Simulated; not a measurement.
# BrInNi2, r2SCAN: a self-consistent calculation at fixed positions

Program: an electronic-structure code (development build), plane waves with its own PAW datasets. The cell is a known structure type with other elements put in, then strained and with its atoms displaced. It was generated, and needn't be a real material.

## Input

Lengths are in Å, energies in eV and positions fractional. Keys for the starting density, mixing and convergence are left out.

```yaml
crystal:
  lattice:
    - [0.09111, 3.193465, 3.331314]
    - [3.298037, 0.076401, 3.346023]
    - [3.28199, 3.192128, 0.092447]
  atoms:
    - { symbol: Br, position: [0.537513, 0.518058, 0.500488] }
    - { symbol: In, position: [0.014704, 0.014954, 0.9941] }
    - { symbol: Ni, position: [0.216026, 0.24599, 0.27343] }
    - { symbol: Ni, position: [0.717908, 0.737768, 0.75936] }
kpoints:
  mp_grid: { grid: [5, 5, 5], shift: [0.0, 0.5, 0.0] }
magnetization:
  spin_polarized: true
  magnetic_field: -56.32
scf:
  occupations: { method: gaussian, width: 0.1966 }
hamiltonian:
  pseudopotentials: { kind: paw }
  xc: r2scan
basis:
  ecutwfc: 500
```

## Result

- Free energy: -20093.3350 eV per cell, -5023.3338 eV per atom (its zero depends on the PAW datasets)
- Energy extrapolated to zero smearing: -20093.3297 eV per cell
- Valence electrons: 56
- k-points at the start of the run: 63
- Spin: collinear, with every site's spin moment under 0.01 μB

Electrons near each atom are the smooth valence density's integral over a sphere (radii in Å: Br 1.40, In 1.40, Ni 1.38). The spheres may overlap, only waves up to 11 Å⁻¹ are summed, and the values aren't ionic charges.

| Atom | Electrons |
|---|---|
| Br 1 | 6.15 |
| In 2 | 11.56 |
| Ni 3 | 17.41 |
| Ni 4 | 17.41 |

Long-wave Fourier components of the smooth valence density, as its integral over the cell times exp(-iG·r), in electrons:

| h k l | d, Å | Re | Im |
|---|---|---|---|
| 1 1 1 | 3.828 | 7.18 | 0.28 |
| 0 1 0 | 3.708 | 4.27 | -0.46 |
| 1 0 0 | 3.688 | 5.28 | 0.07 |
| 0 0 1 | 3.688 | 3.72 | 0.48 |
| 1 1 0 | 3.290 | -16.4 | -9.95 |
| 0 1 1 | 3.243 | -17.0 | 0.64 |
| 1 0 1 | 3.153 | -16.9 | -4.10 |
| 1 2 1 | 2.348 | 30.2 | 2.79 |
| 2 1 1 | 2.304 | 28.6 | 6.20 |
| 1 1 2 | 2.287 | 30.1 | 0.11 |
| 1 0 -1 | 2.273 | 29.0 | 6.09 |
| 0 1 -1 | 2.250 | 29.6 | 2.69 |
| 1 -1 0 | 2.235 | 29.5 | 3.45 |
| 2 2 1 | 2.009 | 2.24 | -1.80 |

This state isn't known to be the ground state.
